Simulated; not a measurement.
# YRbS2, r2SCAN: a self-consistent calculation at fixed positions

Program: an electronic-structure code (development build), plane waves with its own PAW datasets. The cell is disordered. It was generated, and needn't be a real material.

## Input

Lengths are in Å, energies in eV and positions fractional. Keys for the starting density, mixing and convergence are left out.

```yaml
crystal:
  lattice:
    - [5.100534, -0.923058, 0.542841]
    - [-1.040811, 4.466164, -0.602148]
    - [1.179883, -0.104654, 5.593064]
  atoms:
    - { symbol: "Y", position: [0.030809, 0.862536, 0.343213] }
    - { symbol: Rb, position: [0.575858, 0.508785, 0.91752] }
    - { symbol: S, position: [0.356095, 0.559261, 0.486554] }
    - { symbol: S, position: [0.621391, 0.165368, 0.393433] }
kpoints:
  mp_grid: { grid: [4, 4, 4], shift: [0.5, 0.0, 0.5] }
magnetization:
  spin_polarized: false
scf:
  occupations: { method: fermi_dirac, width: 0.0906 }
  lower_state_search: "off"
hamiltonian:
  pseudopotentials: { kind: paw }
  xc: r2scan
basis:
  ecutwfc: 500
```

## Result

- Free energy: -8952.2835 eV per cell, -2238.0709 eV per atom (its zero depends on the PAW datasets)
- Energy extrapolated to zero smearing: -8952.2567 eV per cell
- Valence electrons: 32
- k-points at the start of the run: 32
- Spin: not polarised

Electrons near each atom are the smooth valence density's integral over a sphere (radii in Å: Y 1.40, Rb 1.40, S 1.32). The spheres may overlap, only waves up to 11 Å⁻¹ are summed, and the values aren't ionic charges.

| Atom | Electrons |
|---|---|
| Y 1 | 8.69 |
| Rb 2 | 7.51 |
| S 3 | 5.29 |
| S 4 | 5.31 |

Long-wave Fourier components of the smooth valence density, as the integral over the cell of the density times exp(-iG·r), in electrons:

| h k l | d, Å | Re | Im |
|---|---|---|---|
| 0 0 1 | 5.425 | -7.37 | -6.90 |
| 1 0 0 | 4.607 | -3.99 | 1.00 |
| 0 1 0 | 4.217 | -3.05 | 3.51 |
| 1 0 1 | 4.061 | -4.32 | -2.07 |
| 1 -1 0 | 3.916 | 5.61 | -5.29 |
| 1 -1 1 | 3.727 | 0.33 | 0.38 |
| 0 1 -1 | 3.461 | -6.60 | 5.21 |
| 0 1 1 | 3.211 | -2.47 | -7.26 |
| 1 0 -1 | 3.138 | -2.39 | 8.12 |
| 1 -1 -1 | 2.812 | 5.74 | -1.74 |
| 0 0 2 | 2.712 | 2.42 | 9.95 |
| 1 1 0 | 2.659 | 8.82 | 4.01 |
| 1 0 2 | 2.653 | -6.45 | -0.09 |
| 1 -1 2 | 2.611 | 5.90 | 5.50 |

This state isn't known to be the ground state.
